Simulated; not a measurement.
# Mn2Nb2F12, a composed functional: a self-consistent calculation at fixed positions

Program: an electronic-structure code (development build), plane waves with its own PAW datasets. The cell is a slab in vacuum. It was generated, and needn't be a real material.

## Input

Lengths are in Å, energies in eV and positions fractional. Keys for the starting density, mixing and convergence are left out.

```yaml
crystal:
  lattice:
    - [5.351654, 0.0, 0.0]
    - [-0.14334, -6.071971, 0.0]
    - [0.0, 0.0, 19.159694]
  atoms:
    - { symbol: Mn, position: [0.17151, 0.22864, 0.148956] }
    - { symbol: Mn, position: [0.697144, 0.805632, 0.349768] }
    - { symbol: Nb, position: [0.664502, 0.714693, 0.148401] }
    - { symbol: Nb, position: [0.181918, 0.315575, 0.351757] }
    - { symbol: F, position: [0.2506, 0.163174, 0.036448] }
    - { symbol: F, position: [0.778162, 0.768707, 0.241817] }
    - { symbol: F, position: [0.369151, 0.917873, 0.166615] }
    - { symbol: F, position: [0.895305, 0.512721, 0.371128] }
    - { symbol: F, position: [0.858984, 0.996415, 0.12441] }
    - { symbol: F, position: [0.374621, 0.606026, 0.324825] }
    - { symbol: F, position: [0.550498, 0.662944, 0.046599] }
    - { symbol: F, position: [0.072472, 0.270543, 0.255165] }
    - { symbol: F, position: [0.952444, 0.530228, 0.125095] }
    - { symbol: F, position: [0.485844, 0.108214, 0.330893] }
    - { symbol: F, position: [0.481342, 0.435957, 0.162431] }
    - { symbol: F, position: [0.022522, 0.030933, 0.36964] }
kpoints:
  mp_grid: { grid: [4, 3, 1], shift: [0.5, 0.0, 0.0] }
magnetization:
  spin_polarized: false
scf:
  occupations: { method: cold, width: 0.0101 }
  lower_state_search: "off"
hamiltonian:
  pseudopotentials: { kind: paw }
  xc:
    exchange: { pbe: { weight: 1.0, kappa: 0.497, mu: 0.2278 } }
    correlation: { pbe: { weight: 1.0, beta: 0.0545 } }
basis:
  ecutwfc: 420
```

## Result

- Free energy: -26594.5598 eV per cell, -1662.1600 eV per atom (its zero depends on the PAW datasets)
- Energy extrapolated to zero smearing: -26594.5601 eV per cell
- Valence electrons: 140
- k-points at the start of the run: 6
- Spin: not polarised

Electrons near each atom are the smooth valence density's integral over a sphere (radii in Å: Mn 1.40, Nb 1.40, F 0.96). The spheres may overlap, only waves up to 11 Å⁻¹ are summed, and the values aren't ionic charges.

| Atom | Electrons |
|---|---|
| Mn 1 | 13.93 |
| Mn 2 | 14.02 |
| Nb 3 | 11.59 |
| Nb 4 | 11.54 |
| F 5 | 6.51 |
| F 6 | 6.73 |
| F 7 | 6.66 |
| F 8 | 6.69 |
| F 9 | 6.66 |
| F 10 | 6.67 |
| F 11 | 6.58 |
| F 12 | 6.69 |
| F 13 | 6.68 |
| F 14 | 6.66 |
| F 15 | 6.71 |
| F 16 | 6.71 |

Long-wave Fourier components of the smooth valence density, as the integral over the cell of the density times exp(-iG·r), in electrons:

| h k l | d, Å | Re | Im |
|---|---|---|---|
| 0 0 1 | 19.160 | 14.9 | -106 |
| 0 0 2 | 9.580 | -32.1 | -7.64 |
| 0 0 3 | 6.387 | 10.6 | -28.9 |
| 0 1 0 | 6.072 | -0.43 | 1.11 |
| 0 1 1 | 5.788 | 0.82 | -0.63 |
| 0 1 -1 | 5.788 | -1.95 | -1.72 |
| 1 0 0 | 5.350 | 1.70 | -1.43 |
| 1 0 1 | 5.153 | -5.84 | -7.80 |
| 1 0 -1 | 5.153 | -7.10 | -2.70 |
| 0 1 2 | 5.129 | -1.10 | 0.26 |
| 0 1 -2 | 5.129 | 1.80 | -2.56 |
| 0 0 4 | 4.790 | -54.2 | -13.9 |
| 1 0 2 | 4.671 | -5.38 | 1.71 |
| 1 0 -2 | 4.671 | 2.04 | -6.20 |

This state isn't known to be the ground state. Spin polarisation was switched off, and a magnetic state may lie much lower.
